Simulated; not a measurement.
# Ni2Y2In4, PBE: a self-consistent calculation at fixed positions

Program: an electronic-structure code (development build), plane waves with its own PAW datasets. The cell matches entry 1535350 of the Crystallography Open Database, at 1.012 times its volume per atom.

## Input

Lengths are in Å, energies in eV and positions fractional. Keys for the starting density, mixing and convergence are left out.

```yaml
crystal:
  lattice:
    - [4.332849, 0.0, 0.0]
    - [2.166425, -5.231309, 0.0]
    - [0.0, 0.0, -7.329857]
  atoms:
    - { symbol: Ni, position: [0.78756, 0.42488, 0.75] }
    - { symbol: Ni, position: [0.21244, 0.57512, 0.25] }
    - { symbol: "Y", position: [0.06858, 0.86284, 0.75] }
    - { symbol: "Y", position: [0.93142, 0.13716, 0.25] }
    - { symbol: In, position: [0.35706, 0.28588, 0.95022] }
    - { symbol: In, position: [0.64294, 0.71412, 0.45022] }
    - { symbol: In, position: [0.64294, 0.71412, 0.04978] }
    - { symbol: In, position: [0.35706, 0.28588, 0.54978] }
kpoints:
  mp_grid: { grid: [5, 4, 3], shift: [0.0, 0.5, 0.5] }
magnetization:
  spin_polarized: false
scf:
  occupations: { method: fermi_dirac }
  lower_state_search: "off"
hamiltonian:
  pseudopotentials: { kind: paw }
  xc: pbe
basis:
  ecutwfc: 420
```

## Result

- Free energy: -41771.8572 eV per cell, -5221.4821 eV per atom (its zero depends on the PAW datasets)
- Energy extrapolated to zero smearing: -41771.7924 eV per cell
- Valence electrons: 110
- k-points at the start of the run: 20
- Spin: not polarised

Electrons near each atom are the smooth valence density's integral over a sphere (radii in Å: Ni 1.38, Y 1.40, In 1.40). The spheres may overlap, only waves up to 11 Å⁻¹ are summed, and the values aren't ionic charges.

| Atom | Electrons |
|---|---|
| Ni 1 | 17.63 |
| Ni 2 | 17.63 |
| Y 3 | 8.83 |
| Y 4 | 8.83 |
| In 5 | 11.62 |
| In 6 | 11.62 |
| In 7 | 11.62 |
| In 8 | 11.62 |

Long-wave Fourier components of the smooth valence density, as its integral over the cell times exp(-iG·r), in electrons:

| h k l | d, Å | Re | Im |
|---|---|---|---|
| 0 1 0 | 5.231 | -27.9 | 0.00 |
| 0 1 1 | 4.258 | 14.8 | 0.00 |
| 0 1 -1 | 4.258 | -14.8 | 0.00 |
| 1 0 0 | 4.003 | -3.61 | 0.00 |
| 1 1 0 | 4.003 | -3.61 | 0.00 |
| 0 0 2 | 3.665 | -13.9 | 0.00 |
| 1 0 1 | 3.513 | -15.1 | 0.00 |
| 1 0 -1 | 3.513 | 15.1 | 0.00 |
| 1 1 1 | 3.513 | 15.1 | 0.00 |
| 1 1 -1 | 3.513 | -15.1 | 0.00 |
| 0 1 2 | 3.002 | 12.1 | 0.00 |
| 0 1 -2 | 3.002 | 12.1 | 0.00 |
| 1 2 0 | 2.717 | 10.6 | 0.00 |
| 1 -1 0 | 2.717 | 10.6 | 0.00 |

This state isn't known to be the ground state.
